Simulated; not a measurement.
# Ca4Hg2P4, a composed functional: a self-consistent calculation at fixed positions

Program: an electronic-structure code (development build), plane waves with its own PAW datasets. The cell is a known structure type with other elements put in, at an estimated volume. It was generated, and needn't be a real material.

## Input

Lengths are in Å, energies in eV and positions fractional. Keys for the starting density, mixing and convergence are left out.

```yaml
crystal:
  lattice:
    - [4.243485, 0.0, 0.0]
    - [2.121742, -8.130673, 0.0]
    - [0.0, 0.0, -7.125839]
  atoms:
    - { symbol: Ca, position: [0.2991, 0.4018, 0.42792] }
    - { symbol: Ca, position: [0.7009, 0.5982, 0.92792] }
    - { symbol: Ca, position: [0.46511, 0.06978, 0.76894] }
    - { symbol: Ca, position: [0.53489, 0.93022, 0.26894] }
    - { symbol: Hg, position: [0.09901, 0.80198, 0.60833] }
    - { symbol: Hg, position: [0.90099, 0.19802, 0.10833] }
    - { symbol: P, position: [0.06242, 0.87516, 0.97878] }
    - { symbol: P, position: [0.93758, 0.12484, 0.47878] }
    - { symbol: P, position: [0.32034, 0.35932, 0.0047] }
    - { symbol: P, position: [0.67966, 0.64068, 0.5047] }
kpoints:
  mp_grid: { grid: [5, 3, 3], shift: [0.5, 0.0, 0.0] }
magnetization:
  spin_polarized: false
scf:
  occupations: { method: fermi_dirac, width: 0.0283 }
  lower_state_search: "off"
hamiltonian:
  pseudopotentials: { kind: paw }
  xc: { exchange: r2scan, correlation: pbe }
basis:
  ecutwfc: 500
```

## Result

- Free energy: -37986.0045 eV per cell, -3798.6005 eV per atom (its zero depends on the PAW datasets)
- Energy extrapolated to zero smearing: -37986.0045 eV per cell
- Valence electrons: 100
- k-points at the start of the run: 16
- Spin: not polarised

Electrons near each atom are the smooth valence density's integral over a sphere (radii in Å: Ca 1.40, Hg 1.40, P 1.39). The spheres may overlap, only waves up to 11 Å⁻¹ are summed, and the values aren't ionic charges.

| Atom | Electrons |
|---|---|
| Ca 1 | 8.34 |
| Ca 2 | 8.34 |
| Ca 3 | 8.42 |
| Ca 4 | 8.42 |
| Hg 5 | 18.66 |
| Hg 6 | 18.66 |
| P 7 | 4.49 |
| P 8 | 4.49 |
| P 9 | 4.54 |
| P 10 | 4.54 |

Long-wave Fourier components of the smooth valence density, as its integral over the cell times exp(-iG·r), in electrons:

| h k l | d, Å | Re | Im |
|---|---|---|---|
| 0 1 0 | 8.131 | 14.2 | 0.00 |
| 0 1 1 | 5.359 | -18.4 | -18.1 |
| 0 1 -1 | 5.359 | 18.4 | -18.1 |
| 1 0 0 | 4.106 | 10.2 | 0.00 |
| 1 1 0 | 4.106 | 10.2 | 0.00 |
| 0 2 0 | 4.065 | -12.0 | 0.00 |
| 0 0 2 | 3.563 | 11.3 | -13.6 |
| 1 0 1 | 3.558 | 7.89 | 16.7 |
| 1 0 -1 | 3.558 | -7.89 | 16.7 |
| 1 1 1 | 3.558 | -7.89 | -16.7 |
| 1 1 -1 | 3.558 | 7.89 | -16.7 |
| 0 2 1 | 3.531 | 3.58 | -15.2 |
| 0 2 -1 | 3.531 | -3.58 | -15.2 |
| 1 -1 0 | 3.341 | -1.71 | 0.00 |

This state isn't known to be the ground state.
